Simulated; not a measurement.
# Mo6Sb2, r2SCAN: a self-consistent calculation at fixed positions

Program: an electronic-structure code (development build), plane waves with its own PAW datasets. The cell is a known structure type with other elements put in, at an estimated volume. It was generated, and needn't be a real material.

## Input

Lengths are in Å, energies in eV and positions fractional. Keys for the starting density, mixing and convergence are left out.

```yaml
crystal:
  lattice:
    - [5.19625051, 0.0, 0.0]
    - [0.0, 5.19625051, 0.0]
    - [0.0, 0.0, 5.19625051]
  atoms:
    - { symbol: Mo, position: [0.25, 0.0, 0.5] }
    - { symbol: Mo, position: [0.5, 0.75, 0.0] }
    - { symbol: Mo, position: [0.75, 0.0, 0.5] }
    - { symbol: Mo, position: [0.5, 0.25, 0.0] }
    - { symbol: Mo, position: [0.0, 0.5, 0.75] }
    - { symbol: Mo, position: [0.0, 0.5, 0.25] }
    - { symbol: Sb, position: [0.0, 0.0, 0.0] }
    - { symbol: Sb, position: [0.5, 0.5, 0.5] }
kpoints:
  mp_grid: { grid: [4, 4, 4], shift: [0.5, 0.5, 0.5] }
magnetization:
  spin_polarized: false
scf:
  occupations: { method: gaussian, width: 0.1238 }
  lower_state_search: "off"
hamiltonian:
  pseudopotentials: { kind: paw }
  xc: r2scan
basis:
  ecutwfc: 500
```

## Result

- Free energy: -42802.5719 eV per cell, -5350.3215 eV per atom (its zero depends on the PAW datasets)
- Energy extrapolated to zero smearing: -42802.5408 eV per cell
- Valence electrons: 114
- k-points at the start of the run: 4
- Spin: not polarised

Electrons near each atom are the smooth valence density's integral over a sphere (radii in Å: Mo 1.40, Sb 1.40). The spheres may overlap, only waves up to 11 Å⁻¹ are summed, and the values aren't ionic charges.

| Atom | Electrons |
|---|---|
| Mo 1 | 12.67 |
| Mo 2 | 12.67 |
| Mo 3 | 12.67 |
| Mo 4 | 12.67 |
| Mo 5 | 12.67 |
| Mo 6 | 12.67 |
| Sb 7 | 13.38 |
| Sb 8 | 13.38 |

Long-wave Fourier components of the smooth valence density, as its integral over the cell times exp(-iG·r), in electrons:

| h k l | d, Å | Re | Im |
|---|---|---|---|
| 0 1 1 | 3.674 | 1.99 | 0.00 |
| 0 1 -1 | 3.674 | 1.99 | 0.00 |
| 1 0 1 | 3.674 | 1.99 | 0.00 |
| 1 0 -1 | 3.674 | 1.99 | 0.00 |
| 1 1 0 | 3.674 | 1.99 | 0.00 |
| 1 -1 0 | 3.674 | 1.99 | 0.00 |
| 0 0 2 | 2.598 | 28.7 | 0.00 |
| 0 2 0 | 2.598 | 28.7 | 0.00 |
| 2 0 0 | 2.598 | 28.7 | 0.00 |
| 0 1 2 | 2.324 | 22.1 | 0.00 |
| 0 1 -2 | 2.324 | 22.1 | 0.00 |
| 0 2 1 | 2.324 | -22.1 | 0.00 |
| 0 2 -1 | 2.324 | -22.1 | 0.00 |
| 1 0 2 | 2.324 | -22.1 | 0.00 |

This state isn't known to be the ground state.
